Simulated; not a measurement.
# SrFeO2, r2SCAN: a self-consistent calculation at fixed positions

Program: an electronic-structure code (development build), plane waves with its own PAW datasets. The cell is strained, with displaced atoms. It was generated, and needn't be a real material.

## Input

Lengths are in Å, energies in eV and positions fractional. Keys for the starting density, mixing and convergence are left out.

```yaml
crystal:
  lattice:
    - [4.132336, -0.102987, -0.011015]
    - [-0.102987, 3.964447, 0.000984]
    - [-0.00959, 0.000857, 3.510702]
  atoms:
    - { symbol: Sr, position: [0.465703, 0.514797, 0.487212] }
    - { symbol: Fe, position: [0.005434, 0.035764, 0.015943] }
    - { symbol: O, position: [0.482153, 0.999634, 0.95257] }
    - { symbol: O, position: [0.001488, 0.462888, 0.96926] }
kpoints:
  mp_grid: { grid: [4, 5, 5], shift: [0.0, 0.5, 0.0] }
magnetization:
  spin_polarized: true
scf:
  occupations: { method: fermi_dirac }
hamiltonian:
  pseudopotentials: { kind: paw }
  xc: r2scan
basis:
  ecutwfc: 500
```

## Result

- Free energy: -9181.0678 eV per cell, -2295.2670 eV per atom (its zero depends on the PAW datasets)
- Energy extrapolated to zero smearing: -9181.0573 eV per cell
- Valence electrons: 38
- k-points at the start of the run: 51
- Spin: collinear
- Total spin moment of the cell: about 3.9 μB

Electrons near each atom are the smooth valence density's integral over a sphere (radii in Å: Sr 1.40, Fe 1.40, O 0.95). The spheres may overlap, only waves up to 11 Å⁻¹ are summed, and the values aren't ionic charges. The spin moments are the program's own, from other spheres that don't overlap.

| Atom | Electrons | Spin moment, μB |
|---|---|---|
| Sr 1 | 8.09 | -0.01 |
| Fe 2 | 16.05 | 3.02 |
| O 3 | 5.69 | 0.16 |
| O 4 | 5.78 | 0.19 |

Long-wave Fourier components of the smooth valence density, as the integral over the cell of the density times exp(-iG·r), in electrons:

| h k l | d, Å | Re | Im |
|---|---|---|---|
| 1 0 0 | 4.128 | 6.82 | -2.46 |
| 0 1 0 | 3.961 | 6.58 | -3.52 |
| 0 0 1 | 3.511 | 16.2 | 0.77 |
| 1 -1 0 | 2.933 | 6.48 | 4.12 |
| 1 1 0 | 2.788 | 6.22 | -3.78 |
| 1 0 -1 | 2.682 | 14.5 | 1.17 |
| 1 0 1 | 2.667 | 14.4 | -1.16 |
| 0 1 1 | 2.627 | 13.9 | -3.85 |
| 0 1 -1 | 2.627 | 14.0 | -3.34 |
| 1 -1 -1 | 2.256 | -0.72 | 4.17 |
| 1 -1 1 | 2.247 | -0.29 | -1.51 |
| 1 1 -1 | 2.187 | -0.61 | -1.05 |
| 1 1 1 | 2.180 | -0.52 | -6.50 |
| 2 0 0 | 2.064 | 17.3 | 1.09 |

This state isn't known to be the ground state.
